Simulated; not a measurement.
# Ga2P2, BLYP with spin-orbit coupling: a self-consistent calculation at fixed positions

Program: an electronic-structure code (development build), plane waves with its own PAW datasets. The cell is strained, with displaced atoms. It was generated, and needn't be a real material.

## Input

Lengths are in Å, energies in eV and positions fractional. Keys for the starting density, mixing and convergence are left out.

```yaml
crystal:
  lattice:
    - [-2.743006, -0.036007, 2.777368]
    - [2.758551, -0.007286, 2.792913]
    - [0.028721, 5.45175, -0.043293]
  atoms:
    - { symbol: Ga, position: [0.991527, 0.016517, 0.004773] }
    - { symbol: Ga, position: [0.48904, 0.480498, 0.50077] }
    - { symbol: P, position: [0.005064, 0.494951, 0.25866] }
    - { symbol: P, position: [0.485753, 0.982867, 0.758019] }
kpoints:
  mp_grid: { grid: [5, 5, 4], shift: [0.0, 0.0, 0.0] }
magnetization:
  noncollinear: true
  spin_orbit: true
scf:
  occupations: { method: cold, width: 0.0291 }
hamiltonian:
  pseudopotentials: { kind: paw_fr }
  xc: blyp
basis:
  ecutwfc: 420
```

## Result

- Free energy: -9107.0044 eV per cell, -2276.7511 eV per atom (its zero depends on the PAW datasets)
- Energy extrapolated to zero smearing: -9107.0044 eV per cell
- Valence electrons: 36
- k-points at the start of the run: 51
- Spin: spinor wavefunctions, with every site's spin moment under 0.01 μB

Electrons near each atom are the smooth valence density's integral over a sphere (radii in Å: Ga 1.40, P 1.39). The spheres may overlap, only waves up to 11 Å⁻¹ are summed, and the values aren't ionic charges.

| Atom | Electrons |
|---|---|
| Ga 1 | 12.25 |
| Ga 2 | 12.26 |
| P 3 | 4.67 |
| P 4 | 4.64 |

Long-wave Fourier components of the smooth valence density, as its integral over the cell times exp(-iG·r), in electrons:

| h k l | d, Å | Re | Im |
|---|---|---|---|
| 0 0 1 | 5.451 | -0.02 | -0.28 |
| 0 1 0 | 3.925 | 0.01 | -2.11 |
| 1 0 0 | 3.903 | 0.02 | -0.50 |
| 1 0 -1 | 3.201 | 18.4 | 5.68 |
| 0 1 -1 | 3.191 | 19.2 | -3.64 |
| 0 1 1 | 3.180 | 18.5 | 4.02 |
| 1 0 1 | 3.146 | 18.5 | -3.27 |
| 1 1 0 | 2.785 | 14.2 | 0.93 |
| 1 -1 0 | 2.751 | 14.2 | 1.02 |
| 0 0 2 | 2.725 | 14.3 | -0.30 |
| 1 1 -1 | 2.496 | -0.04 | -1.79 |
| 1 -1 -1 | 2.466 | -0.19 | 1.89 |
| 1 1 1 | 2.464 | 0.31 | -2.14 |
| 1 -1 1 | 2.445 | 0.02 | 1.48 |

This state isn't known to be the ground state.
